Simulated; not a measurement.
# Ga2Rb4Au7, r2SCAN: a self-consistent calculation at fixed positions

Program: an electronic-structure code (development build), plane waves with its own PAW datasets. The cell is a known structure type with other elements put in, then strained and with its atoms displaced. It was generated, and needn't be a real material.

## Input

Lengths are in Å, energies in eV and positions fractional. Keys for the starting density, mixing and convergence are left out.

```yaml
crystal:
  lattice:
    - [6.540954, -0.011067, -0.073175]
    - [-3.280061, 5.705589, 0.082245]
    - [-3.378002, 1.980719, 9.386093]
  atoms:
    - { symbol: Ga, position: [0.444558, 0.544694, 0.348721] }
    - { symbol: Ga, position: [0.546525, 0.452773, 0.649456] }
    - { symbol: Rb, position: [0.807145, 0.183239, 0.440507] }
    - { symbol: Rb, position: [0.194435, 0.805087, 0.567973] }
    - { symbol: Au, position: [0.001692, 0.007304, 0.994451] }
    - { symbol: Au, position: [0.799285, 0.222359, 0.765714] }
    - { symbol: Au, position: [0.785651, 0.801723, 0.774788] }
    - { symbol: Au, position: [0.187174, 0.21168, 0.770147] }
    - { symbol: Au, position: [0.207691, 0.787302, 0.230611] }
    - { symbol: Au, position: [0.812175, 0.794271, 0.231858] }
    - { symbol: Au, position: [0.215864, 0.188535, 0.230343] }
    - { symbol: Rb, position: [0.66621, 0.304852, 0.051885] }
    - { symbol: Rb, position: [0.314573, 0.678974, 0.955322] }
kpoints:
  mp_grid: { grid: [3, 3, 2], shift: [0.5, 0.0, 0.5] }
magnetization:
  spin_polarized: false
scf:
  occupations: { method: fermi_dirac }
  lower_state_search: "off"
hamiltonian:
  pseudopotentials: { kind: paw }
  xc: r2scan
basis:
  ecutwfc: 500
```

## Result

- Free energy: -112841.0024 eV per cell, -8680.0771 eV per atom (its zero depends on the PAW datasets)
- Energy extrapolated to zero smearing: -112840.9561 eV per cell
- Valence electrons: 195
- k-points at the start of the run: 9
- Spin: not polarised

Electrons near each atom are the smooth valence density's integral over a sphere (radii in Å: Ga 1.40, Rb 1.40, Au 1.40). The spheres may overlap, only waves up to 11 Å⁻¹ are summed, and the values aren't ionic charges.

| Atom | Electrons |
|---|---|
| Ga 1 | 12.08 |
| Ga 2 | 12.07 |
| Rb 3 | 7.47 |
| Rb 4 | 7.47 |
| Au 5 | 18.15 |
| Au 6 | 18.06 |
| Au 7 | 18.00 |
| Au 8 | 18.06 |
| Au 9 | 18.04 |
| Au 10 | 18.00 |
| Au 11 | 18.02 |
| Rb 12 | 7.47 |
| Rb 13 | 7.48 |

Long-wave Fourier components of the smooth valence density, as its integral over the cell times exp(-iG·r), in electrons:

| h k l | d, Å | Re | Im |
|---|---|---|---|
| 0 0 1 | 9.332 | 17.3 | 0.53 |
| 1 -1 -1 | 5.597 | 24.3 | -0.56 |
| 0 1 0 | 5.567 | 20.5 | -1.01 |
| 1 0 0 | 5.540 | 22.0 | -1.38 |
| 0 1 1 | 5.308 | 51.9 | -2.09 |
| 1 0 -1 | 5.272 | 52.0 | -2.23 |
| 1 -1 0 | 5.214 | 51.6 | 0.56 |
| 0 0 2 | 4.666 | -62.6 | 0.70 |
| 1 -1 -2 | 4.471 | -7.08 | -1.83 |
| 0 1 -1 | 4.385 | -5.99 | 1.66 |
| 1 0 1 | 4.379 | -6.85 | 1.24 |
| 0 1 2 | 4.027 | -1.16 | 0.17 |
| 1 0 -2 | 4.005 | -2.42 | -1.81 |
| 1 -1 1 | 3.934 | -1.46 | 0.07 |

This state isn't known to be the ground state.
